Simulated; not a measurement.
# S4Li2Nb2, PBE: a self-consistent calculation at fixed positions

Program: an electronic-structure code (development build), plane waves with its own PAW datasets. The cell is strained, with displaced atoms. It was generated, and needn't be a real material.

## Input

Lengths are in Å, energies in eV and positions fractional. Keys for the starting density, mixing and convergence are left out.

```yaml
crystal:
  lattice:
    - [1.748411, 3.01461, -0.066683]
    - [-1.64975, 2.957648, -0.050754]
    - [-0.061689, -0.262579, 13.092412]
  atoms:
    - { symbol: S, position: [0.326184, 0.337837, 0.126247] }
    - { symbol: S, position: [0.658351, 0.657753, 0.633313] }
    - { symbol: S, position: [0.319567, 0.346196, 0.371906] }
    - { symbol: S, position: [0.659139, 0.650897, 0.865777] }
    - { symbol: Li, position: [0.01128, 0.028261, 0.995146] }
    - { symbol: Li, position: [0.016117, 0.00338, 0.501226] }
    - { symbol: Nb, position: [0.969781, 0.031069, 0.248123] }
    - { symbol: Nb, position: [0.000852, 0.00781, 0.754198] }
kpoints:
  mp_grid: { grid: [6, 6, 2], shift: [0.5, 0.5, 0.5] }
magnetization:
  spin_polarized: false
scf:
  occupations: { method: fermi_dirac }
  lower_state_search: "off"
hamiltonian:
  pseudopotentials: { kind: paw }
  xc: pbe
basis:
  ecutwfc: 420
```

## Result

- Free energy: -13132.5349 eV per cell, -1641.5669 eV per atom (its zero depends on the PAW datasets)
- Energy extrapolated to zero smearing: -13132.5338 eV per cell
- Valence electrons: 56
- k-points at the start of the run: 36
- Spin: not polarised

Electrons near each atom are the smooth valence density's integral over a sphere (radii in Å: S 1.32, Li 1.40, Nb 1.40). The spheres may overlap, only waves up to 11 Å⁻¹ are summed, and the values aren't ionic charges.

| Atom | Electrons |
|---|---|
| S 1 | 5.48 |
| S 2 | 5.49 |
| S 3 | 5.46 |
| S 4 | 5.60 |
| Li 5 | 2.76 |
| Li 6 | 2.73 |
| Nb 7 | 11.32 |
| Nb 8 | 11.49 |

Long-wave Fourier components of the smooth valence density, as the integral over the cell of the density times exp(-iG·r), in electrons:

| h k l | d, Å | Re | Im |
|---|---|---|---|
| 0 0 1 | 13.084 | 0.50 | 0.43 |
| 0 0 2 | 6.542 | -18.4 | 0.43 |
| 0 0 3 | 4.362 | -1.00 | -0.53 |
| 0 0 4 | 3.271 | 6.57 | -0.46 |
| 1 0 0 | 2.995 | 11.8 | 0.63 |
| 1 1 0 | 2.983 | 12.3 | -1.44 |
| 1 0 -1 | 2.937 | 5.35 | 0.32 |
| 1 1 -1 | 2.934 | -6.71 | -0.75 |
| 0 1 0 | 2.911 | 10.9 | -1.99 |
| 1 0 1 | 2.902 | -4.82 | -0.14 |
| 1 1 1 | 2.884 | 6.95 | 0.22 |
| 0 1 -1 | 2.849 | 6.91 | -0.46 |
| 0 1 1 | 2.834 | -6.38 | -0.38 |
| 1 1 -2 | 2.756 | -8.56 | -0.30 |

This state isn't known to be the ground state.
